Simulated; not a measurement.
# TmPd2Si2, HSE06: a self-consistent calculation at fixed positions

Program: an electronic-structure code (development build), plane waves with its own PAW datasets. The cell matches entry 1538946 of the Crystallography Open Database, at 1.019 times its volume per atom.

## Input

Lengths are in Å, energies in eV and positions fractional. Keys for the starting density, mixing and convergence are left out.

```yaml
crystal:
  lattice:
    - [0.0, 4.124123, 0.0]
    - [4.124123, 0.0, 0.0]
    - [2.062062, 2.062062, -4.972497]
  atoms:
    - { symbol: Tm, position: [0.0, 0.0, 0.0] }
    - { symbol: Pd, position: [0.75, 0.25, 0.5] }
    - { symbol: Pd, position: [0.25, 0.75, 0.5] }
    - { symbol: Si, position: [0.375, 0.375, 0.25] }
    - { symbol: Si, position: [0.625, 0.625, 0.75] }
kpoints:
  mp_grid: { grid: [3, 3, 2], shift: [0, 0, 0] }
magnetization:
  spin_polarized: false
scf:
  occupations: { method: fermi_dirac }
hamiltonian:
  pseudopotentials: { kind: paw }
  xc: hse06
basis:
  ecutwfc: 420
```

## Result

The hybrid ran on the mesh above. Its free energy and density were then corrected to a 5×5×4 mesh, by adding the change that a PBE run showed between the two meshes.

- Free energy: -28136.6890 eV per cell, -5627.3378 eV per atom (its zero depends on the PAW datasets)
- Valence electrons: 67
- k-points at the start of the run: 8
- Spin: not polarised

Electrons near each atom are the smooth valence density's integral over a sphere (radii in Å: Tm 1.40, Pd 1.40, Si 1.40). The spheres may overlap, only waves up to 11 Å⁻¹ are summed, and the values aren't ionic charges.

| Atom | Electrons |
|---|---|
| Tm 1 | 20.69 |
| Pd 2 | 17.74 |
| Pd 3 | 17.74 |
| Si 4 | 3.75 |
| Si 5 | 3.75 |

Long-wave Fourier components of the smooth valence density, as its integral over the cell times exp(-iG·r), in electrons:

| h k l | d, Å | Re | Im |
|---|---|---|---|
| 0 0 1 | 4.973 | -11.0 | 0.00 |
| 0 1 1 | 3.809 | 15.1 | 0.00 |
| 1 0 1 | 3.809 | 15.1 | 0.00 |
| 0 1 0 | 3.809 | 15.1 | 0.00 |
| 1 0 0 | 3.809 | 15.1 | 0.00 |
| 1 1 1 | 2.916 | -5.53 | 0.00 |
| 1 -1 0 | 2.916 | -5.53 | 0.00 |
| 0 1 2 | 2.584 | 15.1 | 0.00 |
| 1 0 2 | 2.584 | 15.1 | 0.00 |
| 0 1 -1 | 2.584 | 15.1 | 0.00 |
| 1 0 -1 | 2.584 | 15.1 | 0.00 |
| 1 1 0 | 2.515 | 33.8 | 0.00 |
| 1 1 2 | 2.515 | 33.8 | 0.00 |
| 1 -1 1 | 2.515 | 33.8 | 0.00 |

A later search on this cell and these settings reached a state 83 meV per atom lower, so the state above isn't the ground state.
